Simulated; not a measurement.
# Au4Yb4Mg4, PBE: a self-consistent calculation at fixed positions

Program: an electronic-structure code (development build), plane waves with its own PAW datasets. The cell is strained, with displaced atoms. It was generated, and needn't be a real material.

## Input

Lengths are in Å, energies in eV and positions fractional. Keys for the starting density, mixing and convergence are left out.

```yaml
crystal:
  lattice:
    - [7.409714, -0.056678, 0.041101]
    - [-0.033482, 4.336873, 0.008389]
    - [0.048125, 0.016628, 8.52728]
  atoms:
    - { symbol: Au, position: [0.262304, 0.263302, 0.375379] }
    - { symbol: Au, position: [0.213247, 0.753729, 0.879927] }
    - { symbol: Au, position: [0.771535, 0.24876, 0.122359] }
    - { symbol: Au, position: [0.733882, 0.744283, 0.617885] }
    - { symbol: Yb, position: [0.041639, 0.241845, 0.661968] }
    - { symbol: Yb, position: [0.467004, 0.746751, 0.169842] }
    - { symbol: Yb, position: [0.543949, 0.233376, 0.822228] }
    - { symbol: Yb, position: [0.967382, 0.737921, 0.323286] }
    - { symbol: Mg, position: [0.136934, 0.272671, 0.058714] }
    - { symbol: Mg, position: [0.353554, 0.752705, 0.579171] }
    - { symbol: Mg, position: [0.634537, 0.239837, 0.444442] }
    - { symbol: Mg, position: [0.851756, 0.743058, 0.950016] }
kpoints:
  mp_grid: { grid: [3, 4, 2], shift: [0.5, 0.5, 0.0] }
magnetization:
  spin_polarized: false
scf:
  occupations: { method: fermi_dirac }
  lower_state_search: "off"
hamiltonian:
  pseudopotentials: { kind: paw }
  xc: pbe
basis:
  ecutwfc: 420
```

## Result

- Free energy: -115480.5847 eV per cell, -9623.3821 eV per atom (its zero depends on the PAW datasets)
- Energy extrapolated to zero smearing: -115480.3511 eV per cell
- Valence electrons: 212
- k-points at the start of the run: 12
- Spin: not polarised

Electrons near each atom are the smooth valence density's integral over a sphere (radii in Å: Au 1.40, Yb 1.40, Mg 1.40). The spheres may overlap, only waves up to 11 Å⁻¹ are summed, and the values aren't ionic charges.

| Atom | Electrons |
|---|---|
| Au 1 | 17.91 |
| Au 2 | 17.94 |
| Au 3 | 17.95 |
| Au 4 | 17.92 |
| Yb 5 | 22.02 |
| Yb 6 | 21.99 |
| Yb 7 | 22.01 |
| Yb 8 | 22.02 |
| Mg 9 | 9.09 |
| Mg 10 | 9.04 |
| Mg 11 | 9.04 |
| Mg 12 | 9.10 |

Long-wave Fourier components of the smooth valence density, as its integral over the cell times exp(-iG·r), in electrons:

| h k l | d, Å | Re | Im |
|---|---|---|---|
| 0 0 1 | 8.527 | -0.47 | -0.44 |
| 1 0 0 | 7.409 | 3.17 | 0.49 |
| 1 0 1 | 5.624 | -11.5 | -0.08 |
| 1 0 -1 | 5.562 | -11.8 | 2.95 |
| 0 1 0 | 4.337 | -1.04 | 0.21 |
| 0 0 2 | 4.263 | -16.6 | -5.28 |
| 0 1 1 | 3.872 | 15.3 | 7.79 |
| 0 1 -1 | 3.859 | -14.5 | -2.23 |
| 1 -1 0 | 3.768 | -2.94 | 0.52 |
| 1 1 0 | 3.718 | -3.17 | 2.20 |
| 1 0 2 | 3.713 | 26.2 | 2.67 |
| 2 0 0 | 3.704 | 5.99 | -7.68 |
| 1 0 -2 | 3.677 | -20.5 | 0.08 |
| 1 -1 1 | 3.449 | -21.9 | -1.79 |

This state isn't known to be the ground state.
